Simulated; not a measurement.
# IrNa2F6, r2SCAN: a self-consistent calculation at fixed positions

Program: an electronic-structure code (development build), plane waves with its own PAW datasets. The cell is a known structure type with other elements put in, at an estimated volume. It was generated, and needn't be a real material.

## Input

Lengths are in Å, energies in eV and positions fractional. Keys for the starting density, mixing and convergence are left out.

```yaml
crystal:
  lattice:
    - [2.697073, 4.671467, 0.0]
    - [-2.697073, 4.671467, 0.0]
    - [0.0, 0.0, 4.330184]
  atoms:
    - { symbol: Ir, position: [0.0, 0.0, 0.5] }
    - { symbol: Na, position: [0.6667, 0.6666, 0.20338] }
    - { symbol: Na, position: [0.3333, 0.3334, 0.79662] }
    - { symbol: F, position: [0.15652, 0.15648, 0.2798] }
    - { symbol: F, position: [0.687, 0.15652, 0.2798] }
    - { symbol: F, position: [0.15648, 0.687, 0.2798] }
    - { symbol: F, position: [0.313, 0.84352, 0.7202] }
    - { symbol: F, position: [0.84352, 0.84348, 0.7202] }
    - { symbol: F, position: [0.84348, 0.313, 0.7202] }
kpoints:
  mp_grid: { grid: [4, 4, 4], shift: [0.0, 0.0, 0.5] }
magnetization:
  spin_polarized: false
scf:
  occupations: { method: fermi_dirac, width: 0.0259 }
  lower_state_search: "off"
hamiltonian:
  pseudopotentials: { kind: paw }
  xc: r2scan
basis:
  ecutwfc: 500
```

## Result

- Free energy: -19783.0358 eV per cell, -2198.1151 eV per atom (its zero depends on the PAW datasets)
- Energy extrapolated to zero smearing: -19783.0245 eV per cell
- Valence electrons: 77
- k-points at the start of the run: 20
- Spin: not polarised

Electrons near each atom are the smooth valence density's integral over a sphere (radii in Å: Ir 1.40, Na 1.40, F 0.96). The spheres may overlap, only waves up to 11 Å⁻¹ are summed, and the values aren't ionic charges.

| Atom | Electrons |
|---|---|
| Ir 1 | 19.35 |
| Na 2 | 8.13 |
| Na 3 | 8.13 |
| F 4 | 6.92 |
| F 5 | 6.92 |
| F 6 | 6.92 |
| F 7 | 6.92 |
| F 8 | 6.92 |
| F 9 | 6.92 |

Long-wave Fourier components of the smooth valence density, as its integral over the cell times exp(-iG·r), in electrons:

| h k l | d, Å | Re | Im |
|---|---|---|---|
| 0 1 0 | 4.671 | 14.7 | 0.00 |
| 1 0 0 | 4.671 | 14.7 | 0.00 |
| 1 1 0 | 4.671 | 14.7 | 0.00 |
| 0 0 1 | 4.330 | -15.3 | 0.00 |
| 0 1 1 | 3.176 | -10.7 | 0.00 |
| 0 1 -1 | 3.176 | -16.7 | 0.00 |
| 1 0 1 | 3.176 | -10.7 | 0.00 |
| 1 0 -1 | 3.176 | -16.7 | 0.00 |
| 1 1 1 | 3.176 | -16.7 | 0.00 |
| 1 1 -1 | 3.176 | -10.7 | 0.00 |
| 1 2 0 | 2.697 | 11.5 | -0.01 |
| 1 -1 0 | 2.697 | 11.5 | -0.01 |
| 2 1 0 | 2.697 | 11.5 | 0.01 |
| 0 2 0 | 2.336 | -12.2 | 0.00 |

This state isn't known to be the ground state.
